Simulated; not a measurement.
# Cu2O8Ni4, a composed functional +U: a self-consistent calculation at fixed positions

Program: an electronic-structure code (development build), plane waves with its own PAW datasets. The cell is a known structure type with other elements put in, at an estimated volume. It was generated, and needn't be a real material.

## Input

Lengths are in Å, energies in eV and positions fractional. Keys for the starting density, mixing and convergence are left out.

```yaml
crystal:
  lattice:
    - [0.0, 4.027793, 4.027793]
    - [4.027793, 0.0, 4.027793]
    - [4.027793, 4.027793, 0.0]
  atoms:
    - { symbol: Cu, position: [0.0, 0.0, 0.0], spin: 1.0 }
    - { symbol: Cu, position: [0.25, 0.25, 0.25], spin: 1.0 }
    - { symbol: O, position: [0.382, 0.382, 0.382] }
    - { symbol: O, position: [0.396, 0.868, 0.868] }
    - { symbol: O, position: [0.382, 0.382, 0.854] }
    - { symbol: O, position: [0.868, 0.396, 0.868] }
    - { symbol: O, position: [0.854, 0.382, 0.382] }
    - { symbol: O, position: [0.868, 0.868, 0.868] }
    - { symbol: O, position: [0.382, 0.854, 0.382] }
    - { symbol: O, position: [0.868, 0.868, 0.396] }
    - { symbol: Ni, position: [0.625, 0.625, 0.625], spin: 2.0 }
    - { symbol: Ni, position: [0.125, 0.625, 0.625], spin: 2.0 }
    - { symbol: Ni, position: [0.625, 0.625, 0.125], spin: 2.0 }
    - { symbol: Ni, position: [0.625, 0.125, 0.625], spin: 2.0 }
kpoints:
  mp_grid: { grid: [4, 4, 4], shift: [0.0, 0.0, 0.0] }
magnetization:
  spin_polarized: true
scf:
  occupations: { method: cold, width: 0.0393 }
hamiltonian:
  pseudopotentials: { kind: paw }
  xc: { exchange: b88, correlation: pbe }
  hubbard:
    projectors: all-electron-ortho-atomic
    sites:
      - { species: Cu, l: d, u: 6.43, j: 0.52 }
      - { species: Ni, l: d, u: 6.59, j: 0.43 }
basis:
  ecutwfc: 420
```

## Result

- Free energy: -41186.2241 eV per cell, -2941.8732 eV per atom (its zero depends on the PAW datasets)
- Energy extrapolated to zero smearing: -41186.2246 eV per cell
- Valence electrons: 158
- k-points at the start of the run: 8
- Spin: collinear
- Total spin moment of the cell: about 2.0 μB

Electrons near each atom are the smooth valence density's integral over a sphere (radii in Å: Cu 1.40, O 0.95, Ni 1.38). The spheres may overlap, only waves up to 11 Å⁻¹ are summed, and the values aren't ionic charges. The spin moments are the program's own, from other spheres that don't overlap.

| Atom | Electrons | Spin moment, μB |
|---|---|---|
| Cu 1 | 19.67 | -0.57 |
| Cu 2 | 19.67 | -0.57 |
| O 3 | 5.70 | -0.28 |
| O 4 | 5.70 | -0.28 |
| O 5 | 5.70 | -0.28 |
| O 6 | 5.70 | -0.28 |
| O 7 | 5.70 | -0.28 |
| O 8 | 5.70 | -0.28 |
| O 9 | 5.70 | -0.28 |
| O 10 | 5.70 | -0.28 |
| Ni 11 | 18.30 | 1.35 |
| Ni 12 | 18.30 | 1.35 |
| Ni 13 | 18.30 | 1.35 |
| Ni 14 | 18.30 | 1.35 |

Long-wave Fourier components of the smooth valence density, as its integral over the cell times exp(-iG·r), in electrons:

| h k l | d, Å | Re | Im |
|---|---|---|---|
| 0 0 1 | 4.651 | -7.39 | 7.39 |
| 0 1 0 | 4.651 | -7.39 | 7.39 |
| 1 0 0 | 4.651 | -7.39 | 7.39 |
| 1 1 1 | 4.651 | -7.39 | -7.39 |
| 1 2 1 | 2.848 | 28.5 | 0.00 |
| 2 1 1 | 2.848 | 28.5 | 0.00 |
| 0 1 -1 | 2.848 | 28.5 | 0.00 |
| 1 0 -1 | 2.848 | 28.5 | 0.00 |
| 1 1 2 | 2.848 | 28.5 | 0.00 |
| 1 -1 0 | 2.848 | 28.5 | 0.00 |
| 1 1 -1 | 2.429 | 29.5 | -29.5 |
| 1 2 0 | 2.429 | 29.5 | 29.5 |
| 1 2 2 | 2.429 | 29.5 | -29.5 |
| 2 1 0 | 2.429 | 29.5 | 29.5 |

This state isn't known to be the ground state.
